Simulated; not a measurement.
# I2Mo6S6, r2SCAN: a self-consistent calculation at fixed positions

Program: an electronic-structure code (development build), plane waves with its own PAW datasets. The cell is a known structure type with other elements put in, then strained and with its atoms displaced. It was generated, and needn't be a real material.

## Input

Lengths are in Å, energies in eV and positions fractional. Keys for the starting density, mixing and convergence are left out.

```yaml
crystal:
  lattice:
    - [6.510506, 0.001441, 0.112803]
    - [-0.501443, 6.625202, 0.012366]
    - [-0.390929, -0.533692, 6.725358]
  atoms:
    - { symbol: I, position: [0.214181, 0.184981, 0.198996] }
    - { symbol: I, position: [0.793072, 0.837169, 0.817581] }
    - { symbol: Mo, position: [0.199017, 0.405715, 0.531812] }
    - { symbol: Mo, position: [0.552461, 0.226269, 0.412861] }
    - { symbol: Mo, position: [0.417487, 0.535397, 0.206798] }
    - { symbol: Mo, position: [0.7799, 0.62071, 0.424205] }
    - { symbol: Mo, position: [0.419404, 0.786757, 0.565911] }
    - { symbol: Mo, position: [0.58055, 0.441384, 0.759462] }
    - { symbol: S, position: [0.346361, 0.151628, 0.749715] }
    - { symbol: S, position: [0.733746, 0.378233, 0.106053] }
    - { symbol: S, position: [0.171896, 0.697815, 0.363121] }
    - { symbol: S, position: [0.618835, 0.865962, 0.278407] }
    - { symbol: S, position: [0.282912, 0.600473, 0.870904] }
    - { symbol: S, position: [0.86988, 0.289256, 0.629452] }
kpoints:
  mp_grid: { grid: [3, 3, 3], shift: [0.0, 0.5, 0.5] }
magnetization:
  spin_polarized: false
scf:
  occupations: { method: cold, width: 0.1107 }
  lower_state_search: "off"
hamiltonian:
  pseudopotentials: { kind: paw }
  xc: r2scan
basis:
  ecutwfc: 500
```

## Result

- Free energy: -50303.3157 eV per cell, -3593.0940 eV per atom (its zero depends on the PAW datasets)
- Energy extrapolated to zero smearing: -50303.3202 eV per cell
- Valence electrons: 154
- k-points at the start of the run: 14
- Spin: not polarised

Electrons near each atom are the smooth valence density's integral over a sphere (radii in Å: I 1.40, Mo 1.40, S 1.32). The spheres may overlap, only waves up to 11 Å⁻¹ are summed, and the values aren't ionic charges.

| Atom | Electrons |
|---|---|
| I 1 | 15.33 |
| I 2 | 15.13 |
| Mo 3 | 12.95 |
| Mo 4 | 12.78 |
| Mo 5 | 13.04 |
| Mo 6 | 12.69 |
| Mo 7 | 12.95 |
| Mo 8 | 12.86 |
| S 9 | 5.41 |
| S 10 | 5.39 |
| S 11 | 6.02 |
| S 12 | 5.64 |
| S 13 | 5.48 |
| S 14 | 5.55 |

Long-wave Fourier components of the smooth valence density, as its integral over the cell times exp(-iG·r), in electrons:

| h k l | d, Å | Re | Im |
|---|---|---|---|
| 0 0 1 | 6.733 | -29.8 | -4.28 |
| 0 1 0 | 6.606 | -28.2 | -2.26 |
| 1 0 0 | 6.486 | -32.1 | -3.21 |
| 0 1 -1 | 4.905 | 22.0 | -3.66 |
| 1 -1 0 | 4.821 | 26.9 | 2.23 |
| 1 0 -1 | 4.783 | 24.9 | 0.54 |
| 1 0 1 | 4.567 | -8.69 | 5.00 |
| 0 1 1 | 4.546 | -2.46 | 1.96 |
| 1 1 0 | 4.457 | -7.98 | 3.17 |
| 1 -1 1 | 3.959 | 11.7 | -2.30 |
| 1 -1 -1 | 3.881 | 18.0 | 1.00 |
| 1 1 -1 | 3.867 | 13.8 | -2.29 |
| 1 1 1 | 3.582 | 2.64 | 5.85 |
| 0 0 2 | 3.366 | -15.4 | 4.47 |

This state isn't known to be the ground state.
